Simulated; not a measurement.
# Te4Nb5, r2SCAN: a self-consistent calculation at fixed positions

Program: an electronic-structure code (development build), plane waves with its own PAW datasets. The cell is a known structure type with other elements put in, at an estimated volume. It was generated, and needn't be a real material.

## Input

Lengths are in Å, energies in eV and positions fractional. Keys for the starting density, mixing and convergence are left out.

```yaml
crystal:
  lattice:
    - [0.0, 0.0, 3.857993]
    - [5.197858, -5.197858, 1.928997]
    - [5.197858, 5.197858, -1.928997]
  atoms:
    - { symbol: Te, position: [0.2797, 0.7792, 0.3386] }
    - { symbol: Te, position: [0.0589, 0.6614, 0.7792] }
    - { symbol: Te, position: [0.7203, 0.2208, 0.6614] }
    - { symbol: Te, position: [0.9411, 0.3386, 0.2208] }
    - { symbol: Nb, position: [0.0, 0.0, 0.0] }
    - { symbol: Nb, position: [0.3752, 0.9392, 0.6896] }
    - { symbol: Nb, position: [0.3144, 0.3104, 0.9392] }
    - { symbol: Nb, position: [0.6248, 0.0608, 0.3104] }
    - { symbol: Nb, position: [0.6856, 0.6896, 0.0608] }
kpoints:
  mp_grid: { grid: [5, 3, 3], shift: [0.0, 0.0, 0.0] }
magnetization:
  spin_polarized: false
scf:
  occupations: { method: fermi_dirac, width: 0.0444 }
  lower_state_search: "off"
hamiltonian:
  pseudopotentials: { kind: paw }
  xc: r2scan
basis:
  ecutwfc: 500
```

## Result

- Free energy: -50801.2388 eV per cell, -5644.5821 eV per atom (its zero depends on the PAW datasets)
- Energy extrapolated to zero smearing: -50801.2230 eV per cell
- Valence electrons: 129
- k-points at the start of the run: 23
- Spin: not polarised

Electrons near each atom are the smooth valence density's integral over a sphere (radii in Å: Te 1.40, Nb 1.40). The spheres may overlap, only waves up to 11 Å⁻¹ are summed, and the values aren't ionic charges.

| Atom | Electrons |
|---|---|
| Te 1 | 14.30 |
| Te 2 | 14.30 |
| Te 3 | 14.30 |
| Te 4 | 14.30 |
| Nb 5 | 11.33 |
| Nb 6 | 11.28 |
| Nb 7 | 11.28 |
| Nb 8 | 11.28 |
| Nb 9 | 11.28 |

Long-wave Fourier components of the smooth valence density, as its integral over the cell times exp(-iG·r), in electrons:

| h k l | d, Å | Re | Im |
|---|---|---|---|
| 0 0 1 | 7.351 | 14.4 | 0.00 |
| 0 1 0 | 7.351 | 14.4 | 0.00 |
| 0 1 -1 | 5.198 | -8.74 | 0.00 |
| 0 1 1 | 5.198 | -8.74 | 0.00 |
| 0 0 2 | 3.675 | -21.8 | 0.00 |
| 0 2 0 | 3.675 | -21.8 | 0.00 |
| 1 0 0 | 3.617 | 6.28 | 0.00 |
| 1 0 -1 | 3.617 | 6.28 | 0.00 |
| 1 1 0 | 3.617 | 6.28 | 0.00 |
| 1 1 -1 | 3.617 | 6.29 | 0.00 |
| 0 1 2 | 3.287 | -8.84 | 0.00 |
| 0 1 -2 | 3.287 | 12.6 | 0.00 |
| 0 2 -1 | 3.287 | -8.84 | 0.00 |
| 0 2 1 | 3.287 | 12.6 | 0.00 |

This state isn't known to be the ground state.
